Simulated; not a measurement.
# O4Li2Cr2, PBE +U with spin-orbit coupling: a self-consistent calculation at fixed positions

Program: an electronic-structure code (development build), plane waves with its own PAW datasets. The cell matches entry 1532839 of the Crystallography Open Database, at 1.034 times its volume per atom.

## Input

Lengths are in Å, energies in eV and positions fractional. Keys for the starting density, mixing and convergence are left out.

```yaml
crystal:
  lattice:
    - [1.466922, 2.540782, 0.0]
    - [-1.466921, 0.84693, 4.864829]
    - [2.933843, -1.693852, 4.864829]
  atoms:
    - { symbol: O, position: [0.0, 0.4832, 0.2416] }
    - { symbol: O, position: [0.5, 0.9832, 0.7416] }
    - { symbol: O, position: [0.0, 0.5168, 0.7584] }
    - { symbol: O, position: [0.5, 0.0168, 0.2584] }
    - { symbol: Li, position: [0.0, 0.0, 0.0] }
    - { symbol: Li, position: [0.5, 0.5, 0.5] }
    - { symbol: Cr, position: [0.0, 0.0, 0.5], spin: 3, spin_axis: [0.4949, -0.28573, 0.82063] }
    - { symbol: Cr, position: [0.5, 0.5, 0.0], spin: 3, spin_axis: [0.4949, -0.28573, 0.82063] }
kpoints:
  mp_grid: { grid: [6, 4, 4], shift: [0.5, 0.0, 0.0] }
magnetization:
  noncollinear: true
  spin_orbit: true
scf:
  occupations: { method: fermi_dirac, width: 0.0356 }
hamiltonian:
  pseudopotentials: { kind: paw_fr }
  xc: pbe
  hubbard:
    projectors: all-electron-ortho-atomic
    sites: [{ species: Cr, l: d, u_eff: 2.65 }]
basis:
  ecutwfc: 420
```

## Result

- Free energy: -9438.4480 eV per cell, -1179.8060 eV per atom (its zero depends on the PAW datasets)
- Energy extrapolated to zero smearing: -9438.4480 eV per cell
- Valence electrons: 58
- k-points at the start of the run: 96 (the crystal's symmetry wasn't imposed)
- Spin: spinor wavefunctions
- Total spin moment of the cell: about (0.0, 0.0, 0.0) μB

Electrons near each atom are the smooth valence density's integral over a sphere (radii in Å: O 0.95, Li 1.40, Cr 1.40). The spheres may overlap, only waves up to 11 Å⁻¹ are summed, and the values aren't ionic charges. The spin moments are the program's own, under a smooth weight round each atom that overlaps its neighbours', so an atom can show some of a neighbour's spin and they needn't add up to the total.

| Atom | Electrons | Spin moment (x, y, z), μB |
|---|---|---|
| O 1 | 5.75 | -0.03, 0.01, 0.11 |
| O 2 | 5.75 | 0.03, -0.01, -0.10 |
| O 3 | 5.75 | -0.03, 0.01, 0.11 |
| O 4 | 5.75 | 0.03, -0.01, -0.10 |
| Li 5 | 3.19 | 0.00, 0.00, 0.01 |
| Li 6 | 3.19 | 0.00, 0.00, -0.01 |
| Cr 7 | 14.01 | 0.71, -0.28, -2.47 |
| Cr 8 | 14.01 | -0.70, 0.26, 2.47 |

Eigenvalues of the Hubbard occupation matrices (spin and orbital together):

- Cr 7 3d: 0.09 0.10 0.10 0.24 0.25 0.32 0.34 0.99 0.99 0.99
- Cr 8 3d: 0.09 0.10 0.10 0.24 0.25 0.32 0.34 0.99 0.99 0.99

Long-wave Fourier components of the smooth valence density, as its integral over the cell times exp(-iG·r), in electrons:

| h k l | d, Å | Re | Im |
|---|---|---|---|
| 0 1 1 | 4.865 | -21.9 | 0.00 |
| 1 0 1 | 2.503 | -12.1 | 0.00 |
| 0 1 -1 | 2.503 | -12.1 | 0.00 |
| 1 0 -1 | 2.503 | -12.1 | 0.00 |
| 0 2 2 | 2.432 | 4.80 | 0.00 |
| 1 1 0 | 2.400 | 4.08 | 0.00 |
| 1 -1 0 | 2.400 | 4.08 | 0.00 |
| 0 0 2 | 2.400 | 4.09 | 0.00 |
| 1 1 2 | 2.085 | 29.5 | 0.00 |
| 0 2 0 | 2.085 | 29.4 | 0.00 |
| 1 -1 -2 | 2.085 | 29.5 | 0.00 |
| 1 2 1 | 1.916 | -6.78 | 0.00 |
| 1 -2 -1 | 1.916 | -6.78 | 0.00 |
| 0 1 3 | 1.916 | -6.81 | 0.00 |

This state isn't known to be the ground state.
